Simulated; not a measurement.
# O2S2La2Ag2, r2SCAN: a self-consistent calculation at fixed positions

Program: an electronic-structure code (development build), plane waves with its own PAW datasets. The cell is a known structure type with other elements put in, at an estimated volume, with no exact symmetry. It was generated, and needn't be a real material.

## Input

Lengths are in Å, energies in eV and positions fractional. Keys for the starting density, mixing and convergence are left out.

```yaml
crystal:
  lattice:
    - [4.07865148, -0.04317097, 0.03195794]
    - [-0.04317097, 4.29213544, -0.0165541]
    - [0.06811373, -0.03528405, 8.85852159]
  atoms:
    - { symbol: O, position: [0.258942, 0.760331, 0.999205] }
    - { symbol: O, position: [0.748216, 0.234276, 0.001069] }
    - { symbol: S, position: [0.280633, 0.240647, 0.665388] }
    - { symbol: S, position: [0.71851, 0.7744, 0.336177] }
    - { symbol: La, position: [0.252637, 0.241641, 0.138973] }
    - { symbol: La, position: [0.763595, 0.739595, 0.835637] }
    - { symbol: Ag, position: [0.255672, 0.76554, 0.512535] }
    - { symbol: Ag, position: [0.73226, 0.247215, 0.506455] }
kpoints:
  mp_grid: { grid: [5, 4, 2], shift: [0.0, 0.5, 0.5] }
magnetization:
  spin_polarized: false
scf:
  occupations: { method: cold, width: 0.0567 }
  lower_state_search: "off"
hamiltonian:
  pseudopotentials: { kind: paw }
  xc: r2scan
basis:
  ecutwfc: 500
```

## Result

- Free energy: -30697.3065 eV per cell, -3837.1633 eV per atom (its zero depends on the PAW datasets)
- Energy extrapolated to zero smearing: -30697.3065 eV per cell
- Valence electrons: 84
- k-points at the start of the run: 20
- Spin: not polarised

Electrons near each atom are the smooth valence density's integral over a sphere (radii in Å: O 0.95, S 1.32, La 1.40, Ag 1.40). The spheres may overlap, only waves up to 11 Å⁻¹ are summed, and the values aren't ionic charges.

| Atom | Electrons |
|---|---|
| O 1 | 5.66 |
| O 2 | 5.68 |
| S 3 | 5.52 |
| S 4 | 5.40 |
| La 5 | 8.16 |
| La 6 | 8.07 |
| Ag 7 | 18.23 |
| Ag 8 | 18.27 |

Long-wave Fourier components of the smooth valence density, as its integral over the cell times exp(-iG·r), in electrons:

| h k l | d, Å | Re | Im |
|---|---|---|---|
| 0 0 1 | 8.857 | -18.7 | 3.01 |
| 0 0 2 | 4.429 | 33.5 | -4.38 |
| 0 1 0 | 4.291 | 3.45 | -0.08 |
| 1 0 0 | 4.078 | -3.69 | -0.09 |
| 0 1 -1 | 3.873 | 2.12 | 0.07 |
| 0 1 1 | 3.850 | -4.55 | -1.40 |
| 1 0 1 | 3.726 | 0.60 | -0.34 |
| 1 0 -1 | 3.683 | 4.66 | -1.08 |
| 0 1 -2 | 3.094 | 13.9 | -0.91 |
| 0 1 2 | 3.070 | -9.65 | -1.76 |
| 1 0 2 | 3.023 | -14.8 | -0.57 |
| 1 -1 0 | 2.987 | -21.4 | -2.24 |
| 1 0 -2 | 2.977 | 10.9 | -1.57 |
| 0 0 3 | 2.953 | -17.6 | 2.60 |

This state isn't known to be the ground state.
